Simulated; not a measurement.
# Tl2SbAlF4, r2SCAN: a self-consistent calculation at fixed positions

Program: an electronic-structure code (development build), plane waves with its own PAW datasets. The cell is a stack of two films. It was generated, and needn't be a real material.

## Input

Lengths are in Å, energies in eV and positions fractional. Keys for the starting density, mixing and convergence are left out.

```yaml
crystal:
  lattice:
    - [3.676498, 0.044304, 0.073809]
    - [0.044304, 3.696376, -0.048076]
    - [0.214648, -0.139813, 10.388213]
  atoms:
    - { symbol: Tl, position: [0.528512, 0.847654, 0.284588] }
    - { symbol: Sb, position: [0.060376, 0.390349, 0.079952] }
    - { symbol: Tl, position: [0.506858, 0.122036, 0.78538] }
    - { symbol: Al, position: [0.978081, 0.64355, 0.499592] }
    - { symbol: F, position: [0.972375, 0.093525, 0.500388] }
    - { symbol: F, position: [0.506418, 0.598404, 0.484436] }
    - { symbol: F, position: [0.965741, 0.643557, 0.884727] }
    - { symbol: F, position: [0.941498, 0.607098, 0.662665] }
kpoints:
  mp_grid: { grid: [5, 5, 2], shift: [0.0, 0.5, 0.5] }
magnetization:
  spin_polarized: false
scf:
  occupations: { method: cold, width: 0.0521 }
  lower_state_search: "off"
hamiltonian:
  pseudopotentials: { kind: paw }
  xc: r2scan
basis:
  ecutwfc: 500
```

## Result

- Free energy: -33198.9597 eV per cell, -4149.8700 eV per atom (its zero depends on the PAW datasets)
- Energy extrapolated to zero smearing: -33198.9594 eV per cell
- Valence electrons: 72
- k-points at the start of the run: 25
- Spin: not polarised

Electrons near each atom are the smooth valence density's integral over a sphere (radii in Å: Tl 1.40, Sb 1.40, Al 1.40, F 0.96). The spheres may overlap, only waves up to 11 Å⁻¹ are summed, and the values aren't ionic charges.

| Atom | Electrons |
|---|---|
| Tl 1 | 11.33 |
| Sb 2 | 12.86 |
| Tl 3 | 11.15 |
| Al 4 | 4.49 |
| F 5 | 6.85 |
| F 6 | 6.86 |
| F 7 | 6.68 |
| F 8 | 6.81 |

Long-wave Fourier components of the smooth valence density, as its integral over the cell times exp(-iG·r), in electrons:

| h k l | d, Å | Re | Im |
|---|---|---|---|
| 0 0 1 | 10.379 | -2.11 | 2.90 |
| 0 0 2 | 5.189 | 0.05 | 0.26 |
| 0 1 0 | 3.695 | -5.79 | 3.80 |
| 1 0 0 | 3.673 | 5.16 | 2.89 |
| 0 1 -1 | 3.511 | -9.44 | -6.19 |
| 1 0 1 | 3.509 | 5.44 | -0.45 |
| 0 0 3 | 3.460 | -8.89 | -6.07 |
| 0 1 1 | 3.451 | -3.57 | -8.30 |
| 1 0 -1 | 3.419 | 11.9 | -9.44 |
| 1 0 2 | 3.058 | 12.9 | -16.0 |
| 0 1 -2 | 3.049 | -3.31 | -13.9 |
| 0 1 2 | 2.972 | -16.9 | 4.67 |
| 1 0 -2 | 2.942 | 17.8 | 10.3 |
| 1 1 0 | 2.638 | -16.1 | -2.42 |

This state isn't known to be the ground state.
